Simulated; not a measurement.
# Zn11CdHo4, PBE: a self-consistent calculation at fixed positions

Program: an electronic-structure code (development build), plane waves with its own PAW datasets. The cell is a crystal's, with a point defect. It was generated, and needn't be a real material.

## Input

Lengths are in Å, energies in eV and positions fractional. Keys for the starting density, mixing and convergence are left out.

```yaml
crystal:
  lattice:
    - [7.045712, 0.111212, -0.029343]
    - [0.072495, 4.435961, -0.060203]
    - [-0.048192, -0.151683, 11.096149]
  atoms:
    - { symbol: Zn, position: [0.90829, 0.242017, 0.849787] }
    - { symbol: Zn, position: [0.578544, 0.741555, 0.353228] }
    - { symbol: Zn, position: [0.419585, 0.266897, 0.647437] }
    - { symbol: Zn, position: [0.076925, 0.757131, 0.138409] }
    - { symbol: Zn, position: [0.209283, 0.241859, 0.045678] }
    - { symbol: Cd, position: [0.271051, 0.741402, 0.541133] }
    - { symbol: Zn, position: [0.716115, 0.243103, 0.456776] }
    - { symbol: Zn, position: [0.781033, 0.772262, 0.956939] }
    - { symbol: Zn, position: [0.536722, 0.255558, 0.896998] }
    - { symbol: Zn, position: [0.953829, 0.75081, 0.394513] }
    - { symbol: Zn, position: [0.042953, 0.251991, 0.599853] }
    - { symbol: Zn, position: [0.463553, 0.739902, 0.09257] }
    - { symbol: Ho, position: [0.28634, 0.275385, 0.334712] }
    - { symbol: Ho, position: [0.221202, 0.739142, 0.835777] }
    - { symbol: Ho, position: [0.781883, 0.24274, 0.166442] }
    - { symbol: Ho, position: [0.728893, 0.740643, 0.660252] }
kpoints:
  mp_grid: { grid: [3, 4, 2], shift: [0.0, 0.0, 0.5] }
magnetization:
  spin_polarized: false
scf:
  occupations: { method: fermi_dirac }
  lower_state_search: "off"
hamiltonian:
  pseudopotentials: { kind: paw }
  xc: pbe
basis:
  ecutwfc: 420
```

## Result

- Free energy: -90035.9117 eV per cell, -5627.2445 eV per atom (its zero depends on the PAW datasets)
- Energy extrapolated to zero smearing: -90034.4354 eV per cell
- Valence electrons: 236
- k-points at the start of the run: 12
- Spin: not polarised

Electrons near each atom are the smooth valence density's integral over a sphere (radii in Å: Zn 1.40, Cd 1.40, Ho 1.40). The spheres may overlap, only waves up to 11 Å⁻¹ are summed, and the values aren't ionic charges.

| Atom | Electrons |
|---|---|
| Zn 1 | 11.19 |
| Zn 2 | 11.21 |
| Zn 3 | 11.21 |
| Zn 4 | 11.20 |
| Zn 5 | 11.18 |
| Cd 6 | 18.86 |
| Zn 7 | 11.18 |
| Zn 8 | 11.18 |
| Zn 9 | 11.08 |
| Zn 10 | 11.11 |
| Zn 11 | 11.14 |
| Zn 12 | 11.07 |
| Ho 13 | 18.88 |
| Ho 14 | 18.88 |
| Ho 15 | 18.87 |
| Ho 16 | 18.89 |

Long-wave Fourier components of the smooth valence density, as its integral over the cell times exp(-iG·r), in electrons:

| h k l | d, Å | Re | Im |
|---|---|---|---|
| 0 0 1 | 11.093 | -7.37 | 2.02 |
| 1 0 0 | 7.043 | -0.06 | -5.96 |
| 1 0 -1 | 5.967 | 3.00 | 6.08 |
| 1 0 1 | 5.925 | 7.49 | 6.53 |
| 0 0 2 | 5.546 | 10.7 | -3.43 |
| 0 1 0 | 4.433 | -4.27 | 6.50 |
| 1 0 -2 | 4.374 | -6.36 | -3.20 |
| 1 0 2 | 4.341 | 4.97 | -9.35 |
| 0 1 -1 | 4.155 | 17.9 | -4.71 |
| 0 1 1 | 4.079 | -8.50 | -5.88 |
| 1 1 0 | 3.807 | 9.88 | 6.56 |
| 1 -1 0 | 3.699 | -1.85 | 4.83 |
| 0 0 3 | 3.698 | -2.70 | 3.46 |
| 1 1 -1 | 3.631 | 8.49 | -2.83 |

This state isn't known to be the ground state.
